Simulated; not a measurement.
# O3LaV, r2SCAN: a self-consistent calculation at fixed positions

Program: an electronic-structure code (development build), plane waves with its own PAW datasets. The cell is strained, with displaced atoms. It was generated, and needn't be a real material.

## Input

Lengths are in Å, energies in eV and positions fractional. Keys for the starting density, mixing and convergence are left out.

```yaml
crystal:
  lattice:
    - [4.007517, 0.010429, 0.021254]
    - [0.010429, 3.972054, 0.002206]
    - [0.021254, 0.002206, 4.009732]
  atoms:
    - { symbol: O, position: [0.515353, 0.498363, 0.030109] }
    - { symbol: O, position: [0.996457, 0.498007, 0.521399] }
    - { symbol: O, position: [0.524271, 0.034125, 0.526753] }
    - { symbol: La, position: [0.014122, 0.983784, 0.007665] }
    - { symbol: V, position: [0.494804, 0.465897, 0.488661] }
kpoints:
  mp_grid: { grid: [5, 5, 5], shift: [0.0, 0.5, 0.0] }
magnetization:
  spin_polarized: false
scf:
  occupations: { method: gaussian, width: 0.0997 }
  lower_state_search: "off"
hamiltonian:
  pseudopotentials: { kind: paw }
  xc: r2scan
basis:
  ecutwfc: 500
```

## Result

- Free energy: -10894.3848 eV per cell, -2178.8770 eV per atom (its zero depends on the PAW datasets)
- Energy extrapolated to zero smearing: -10894.3748 eV per cell
- Valence electrons: 42
- k-points at the start of the run: 63
- Spin: not polarised

Electrons near each atom are the smooth valence density's integral over a sphere (radii in Å: O 0.95, La 1.40, V 1.40). The spheres may overlap, only waves up to 11 Å⁻¹ are summed, and the values aren't ionic charges.

| Atom | Electrons |
|---|---|
| O 1 | 5.74 |
| O 2 | 5.72 |
| O 3 | 5.79 |
| La 4 | 8.06 |
| V 5 | 13.46 |

Long-wave Fourier components of the smooth valence density, as the integral over the cell of the density times exp(-iG·r), in electrons:

| h k l | d, Å | Re | Im |
|---|---|---|---|
| 0 0 1 | 4.010 | -9.05 | -0.39 |
| 1 0 0 | 4.007 | -9.01 | 0.56 |
| 0 1 0 | 3.972 | -9.07 | -2.70 |
| 1 0 1 | 2.849 | 7.12 | 0.69 |
| 1 1 0 | 2.828 | 7.19 | 3.05 |
| 0 1 1 | 2.823 | 7.17 | 4.33 |
| 0 1 -1 | 2.820 | 7.07 | 1.64 |
| 1 0 -1 | 2.820 | 7.18 | -1.48 |
| 1 -1 0 | 2.814 | 6.90 | -2.89 |
| 1 1 1 | 2.320 | 6.29 | -5.46 |
| 1 -1 1 | 2.311 | 6.32 | -1.71 |
| 1 1 -1 | 2.302 | 6.47 | -0.77 |
| 1 -1 -1 | 2.296 | 6.53 | 3.02 |
| 0 0 2 | 2.005 | 15.7 | -2.26 |

This state isn't known to be the ground state.
